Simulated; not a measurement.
# BaTiO3, PBE0: a self-consistent calculation at fixed positions

Program: an electronic-structure code (development build), plane waves with its own PAW datasets. The cell is a known structure type with other elements put in, at an estimated volume. It was generated, and needn't be a real material.

## Input

Lengths are in Å, energies in eV and positions fractional. Keys for the starting density, mixing and convergence are left out.

```yaml
crystal:
  lattice:
    - [4.06756548, 0.0, 0.0]
    - [0.0, 4.06756548, 0.0]
    - [0.0, 0.0, 4.25574072]
  atoms:
    - { symbol: Ba, position: [0.0, 0.0, 0.0] }
    - { symbol: Ti, position: [0.5, 0.5, 0.5325] }
    - { symbol: O, position: [0.5, 0.5, 0.096] }
    - { symbol: O, position: [0.5, 0.0, 0.596] }
    - { symbol: O, position: [0.0, 0.5, 0.596] }
kpoints:
  mp_grid: { grid: [2, 2, 2], shift: [0, 0, 0] }
magnetization:
  spin_polarized: true
scf:
  occupations: { method: fermi_dirac }
hamiltonian:
  pseudopotentials: { kind: paw }
  xc: pbe0
basis:
  ecutwfc: 420
```

## Result

The hybrid ran on the mesh above. Its free energy and density were then corrected to a 5×5×4 mesh, by adding the change that a PBE run showed between the two meshes.

- Free energy: -10162.6147 eV per cell, -2032.5229 eV per atom (its zero depends on the PAW datasets)
- Valence electrons: 40
- k-points at the start of the run: 6
- Spin: collinear, with every site's spin moment under 0.01 μB

Electrons near each atom are the smooth valence density's integral over a sphere (radii in Å: Ba 1.40, Ti 1.40, O 0.95). The spheres may overlap, only waves up to 11 Å⁻¹ are summed, and the values aren't ionic charges.

| Atom | Electrons |
|---|---|
| Ba 1 | 7.40 |
| Ti 2 | 11.36 |
| O 3 | 5.70 |
| O 4 | 5.71 |
| O 5 | 5.71 |

Long-wave Fourier components of the smooth valence density, as its integral over the cell times exp(-iG·r), in electrons:

| h k l | d, Å | Re | Im |
|---|---|---|---|
| 0 0 1 | 4.256 | -7.42 | 4.79 |
| 0 1 0 | 4.068 | -8.48 | 0.00 |
| 1 0 0 | 4.068 | -8.48 | 0.00 |
| 0 1 1 | 2.941 | 6.44 | 1.18 |
| 0 1 -1 | 2.941 | 6.44 | -1.18 |
| 1 0 1 | 2.941 | 6.44 | 1.18 |
| 1 0 -1 | 2.941 | 6.44 | -1.18 |
| 1 1 0 | 2.876 | 5.53 | 0.00 |
| 1 -1 0 | 2.876 | 5.53 | 0.00 |
| 1 1 1 | 2.383 | 5.61 | -5.28 |
| 1 1 -1 | 2.383 | 5.61 | 5.28 |
| 1 -1 1 | 2.383 | 5.61 | -5.28 |
| 1 -1 -1 | 2.383 | 5.61 | 5.28 |
| 0 0 2 | 2.128 | 9.43 | -11.3 |

This state isn't known to be the ground state. A hybrid can settle in a wrong state on a partly filled d or f shell, so these values are doubtful.
